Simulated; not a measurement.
# Mn2, LDA: a self-consistent calculation at fixed positions

Program: an electronic-structure code (development build), plane waves with its own PAW datasets. The cell is a known structure type with other elements put in, at an estimated volume. It was generated, and needn't be a real material.

## Input

Lengths are in Å, energies in eV and positions fractional. Keys for the starting density, mixing and convergence are left out.

```yaml
crystal:
  lattice:
    - [2.58224916, 0.0, 0.0]
    - [0.0, 2.58224916, 0.0]
    - [0.0, 0.0, 3.65185178]
  atoms:
    - { symbol: Mn, position: [0.0, 0.0, 0.0], spin: 4.43, spin_axis: [0.49146, 0.25574, 0.83251] }
    - { symbol: Mn, position: [0.5, 0.5, 0.5], spin: 4.43, spin_axis: [-0.78351, 0.54168, -0.30446] }
kpoints:
  mp_grid: { grid: [7, 7, 5], shift: [0.5, 0.5, 0.5] }
magnetization:
  noncollinear: true
  spin_orbit: false
scf:
  occupations: { method: gaussian, width: 0.1493 }
hamiltonian:
  pseudopotentials: { kind: paw }
  xc: lda
basis:
  ecutwfc: 420
```

## Result

The moments were held by a constraint that the input above leaves out: spin_locking {"lock_directions": true}.

- Free energy: -7681.9920 eV per cell, -3840.9960 eV per atom (its zero depends on the PAW datasets)
- Energy extrapolated to zero smearing: -7681.9732 eV per cell
- Valence electrons: 30
- k-points at the start of the run: 30
- Spin: spinor wavefunctions
- Total spin moment of the cell: about (-0.3, 0.9, 0.6) μB

Electrons near each atom are the smooth valence density's integral over a sphere (radii in Å: Mn 1.40). The spheres may overlap, only waves up to 11 Å⁻¹ are summed, and the values aren't ionic charges. The spin moments are the program's own, under a smooth weight round each atom that overlaps its neighbours', so an atom can show some of a neighbour's spin and they needn't add up to the total.

| Atom | Electrons | Spin moment (x, y, z), μB |
|---|---|---|
| Mn 1 | 14.84 | 0.50, 0.28, 0.88 |
| Mn 2 | 14.84 | -0.82, 0.58, -0.30 |

Long-wave Fourier components of the smooth valence density, as its integral over the cell times exp(-iG·r), in electrons:

| h k l | d, Å | Re | Im |
|---|---|---|---|
| 0 1 1 | 2.108 | 15.6 | 0.00 |
| 0 1 -1 | 2.108 | 15.6 | 0.00 |
| 1 0 1 | 2.108 | 15.6 | 0.00 |
| 1 0 -1 | 2.108 | 15.6 | 0.00 |
| 1 1 0 | 1.826 | 13.4 | 0.00 |
| 1 -1 0 | 1.826 | 13.4 | 0.00 |
| 0 0 2 | 1.826 | 13.4 | 0.00 |
| 0 2 0 | 1.291 | 7.93 | 0.00 |
| 2 0 0 | 1.291 | 7.93 | 0.00 |
| 1 1 2 | 1.291 | 7.95 | 0.00 |
| 1 1 -2 | 1.291 | 7.95 | 0.00 |
| 1 -1 2 | 1.291 | 7.95 | 0.00 |
| 1 -1 -2 | 1.291 | 7.95 | 0.00 |
| 1 2 1 | 1.101 | 5.40 | 0.00 |
